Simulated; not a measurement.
# Tm4Pt8, PBE: a self-consistent calculation at fixed positions

Program: an electronic-structure code (development build), plane waves with its own PAW datasets. The cell matches entry 2310232 of the Crystallography Open Database, at 1.025 times its volume per atom.

## Input

Lengths are in Å, energies in eV and positions fractional. Keys for the starting density, mixing and convergence are left out.

```yaml
crystal:
  lattice:
    - [0.0, 7.61888839, 7.61888839]
    - [3.80944419, 0.0, 3.80944419]
    - [3.80944419, 3.80944419, 0.0]
  atoms:
    - { symbol: Tm, position: [0.0, 0.0, 0.0], spin: 2.0 }
    - { symbol: Tm, position: [0.5, 0.0, 0.0], spin: 2.0 }
    - { symbol: Tm, position: [0.125, 0.25, 0.25], spin: 2.0 }
    - { symbol: Tm, position: [0.625, 0.25, 0.25], spin: 2.0 }
    - { symbol: Pt, position: [0.3125, 0.625, 0.625] }
    - { symbol: Pt, position: [0.8125, 0.625, 0.625] }
    - { symbol: Pt, position: [0.0625, 0.625, 0.625] }
    - { symbol: Pt, position: [0.5625, 0.625, 0.625] }
    - { symbol: Pt, position: [0.3125, 0.625, 0.125] }
    - { symbol: Pt, position: [0.8125, 0.625, 0.125] }
    - { symbol: Pt, position: [0.3125, 0.125, 0.625] }
    - { symbol: Pt, position: [0.8125, 0.125, 0.625] }
kpoints:
  mp_grid: { grid: [2, 4, 4], shift: [0.0, 0.0, 0.0] }
magnetization:
  spin_polarized: true
scf:
  occupations: { method: gaussian, width: 0.0983 }
hamiltonian:
  pseudopotentials: { kind: paw }
  xc: pbe
basis:
  ecutwfc: 420
```

## Result

- Free energy: -151842.9208 eV per cell, -12653.5767 eV per atom (its zero depends on the PAW datasets)
- Energy extrapolated to zero smearing: -151842.7893 eV per cell
- Valence electrons: 236
- k-points at the start of the run: 20 (the crystal's symmetry wasn't imposed)
- Spin: collinear

Electrons near each atom are the smooth valence density's integral over a sphere (radii in Å: Tm 1.40, Pt 1.40). The spheres may overlap, only waves up to 11 Å⁻¹ are summed, and the values aren't ionic charges. The spin moments are the program's own, from other spheres that don't overlap.

| Atom | Electrons | Spin moment, μB |
|---|---|---|
| Tm 1 | 20.86 | 1.40 |
| Tm 2 | 20.86 | 1.40 |
| Tm 3 | 20.86 | 1.40 |
| Tm 4 | 20.86 | 1.40 |
| Pt 5 | 17.19 | 0.03 |
| Pt 6 | 17.19 | 0.03 |
| Pt 7 | 17.19 | 0.02 |
| Pt 8 | 17.19 | 0.02 |
| Pt 9 | 17.19 | 0.02 |
| Pt 10 | 17.19 | 0.02 |
| Pt 11 | 17.19 | 0.02 |
| Pt 12 | 17.19 | 0.02 |

Long-wave Fourier components of the smooth valence density, as its integral over the cell times exp(-iG·r), in electrons:

| h k l | d, Å | Re | Im |
|---|---|---|---|
| 2 0 0 | 4.399 | -2.38 | 2.38 |
| 2 1 1 | 4.399 | -2.39 | -2.39 |
| 0 0 1 | 4.399 | -2.38 | 2.38 |
| 0 1 0 | 4.399 | -2.38 | 2.38 |
| 4 1 1 | 2.694 | 58.7 | 0.00 |
| 2 0 -1 | 2.694 | 58.7 | 0.00 |
| 2 -1 0 | 2.694 | 58.7 | 0.00 |
| 0 1 -1 | 2.694 | 58.7 | 0.00 |
| 2 1 2 | 2.694 | 58.7 | 0.00 |
| 2 2 1 | 2.694 | 58.7 | 0.00 |
| 4 1 0 | 2.297 | 48.8 | 48.8 |
| 4 0 1 | 2.297 | 48.8 | 48.8 |
| 4 2 1 | 2.297 | 48.8 | -48.8 |
| 4 1 2 | 2.297 | 48.8 | -48.8 |

This state isn't known to be the ground state. An open f shell has many self-consistent states, and a run often ends in a higher one.
